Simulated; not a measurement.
# PdO2Ag2, r2SCAN +U with spin-orbit coupling: a self-consistent calculation at fixed positions

Program: an electronic-structure code (development build), plane waves with its own PAW datasets. The cell matches entry 1509691 of the Crystallography Open Database, at 0.996 times its volume per atom.

## Input

Lengths are in Å, energies in eV and positions fractional. Keys for the starting density, mixing and convergence are left out.

```yaml
crystal:
  lattice:
    - [0.0, 3.003543, 0.0]
    - [4.548431, 0.0, 0.0]
    - [2.274215, 1.501772, -4.941452]
  atoms:
    - { symbol: Pd, position: [0.0, 0.0, 0.0], spin: 1, spin_axis: [0.403, 0.26612, -0.87565] }
    - { symbol: O, position: [0.3627, 0.8627, 0.2746] }
    - { symbol: O, position: [0.6373, 0.1373, 0.7254] }
    - { symbol: Ag, position: [0.35758, 0.35758, 0.28484] }
    - { symbol: Ag, position: [0.64242, 0.64242, 0.71516] }
kpoints:
  mp_grid: { grid: [6, 4, 4], shift: [0.0, 0.0, 0.0] }
magnetization:
  noncollinear: true
  spin_orbit: true
scf:
  occupations: { method: fermi_dirac }
hamiltonian:
  pseudopotentials: { kind: paw_fr }
  xc: r2scan
  hubbard:
    projectors: all-electron-ortho-atomic
    sites: [{ species: Pd, l: d, u_eff: 2.19 }]
basis:
  ecutwfc: 500
```

## Result

- Free energy: -23303.6815 eV per cell, -4660.7363 eV per atom (its zero depends on the PAW datasets)
- Energy extrapolated to zero smearing: -23303.6780 eV per cell
- Valence electrons: 68
- k-points at the start of the run: 52
- Spin: spinor wavefunctions, with every site's spin moment under 0.01 μB

Electrons near each atom are the smooth valence density's integral over a sphere (radii in Å: Pd 1.40, O 0.95, Ag 1.40). The spheres may overlap, only waves up to 11 Å⁻¹ are summed, and the values aren't ionic charges.

| Atom | Electrons |
|---|---|
| Pd 1 | 17.67 |
| O 2 | 5.65 |
| O 3 | 5.65 |
| Ag 4 | 17.98 |
| Ag 5 | 17.98 |

Eigenvalues of the Hubbard occupation matrices (spin and orbital together):

- Pd 1 4d: 0.49 0.49 0.90 0.90 0.99 0.99 0.99 0.99 1.00 1.00

Long-wave Fourier components of the smooth valence density, as its integral over the cell times exp(-iG·r), in electrons:

| h k l | d, Å | Re | Im |
|---|---|---|---|
| 0 0 1 | 4.941 | 6.44 | 0.00 |
| 0 1 0 | 4.132 | 1.77 | 0.00 |
| 0 1 1 | 4.132 | 1.77 | 0.00 |
| 1 0 1 | 2.874 | -9.68 | 0.00 |
| 1 0 0 | 2.874 | -9.68 | 0.00 |
| 0 1 -1 | 2.668 | 24.2 | 0.00 |
| 0 1 2 | 2.668 | 24.2 | 0.00 |
| 1 1 1 | 2.506 | 24.0 | 0.00 |
| 1 -1 0 | 2.506 | 24.0 | 0.00 |
| 0 0 2 | 2.471 | -17.0 | 0.00 |
| 0 2 1 | 2.274 | 35.5 | 0.00 |
| 1 -1 1 | 2.235 | 5.60 | 0.00 |
| 1 1 2 | 2.235 | 5.60 | 0.00 |
| 1 1 0 | 2.235 | 5.60 | 0.00 |

This state isn't known to be the ground state.
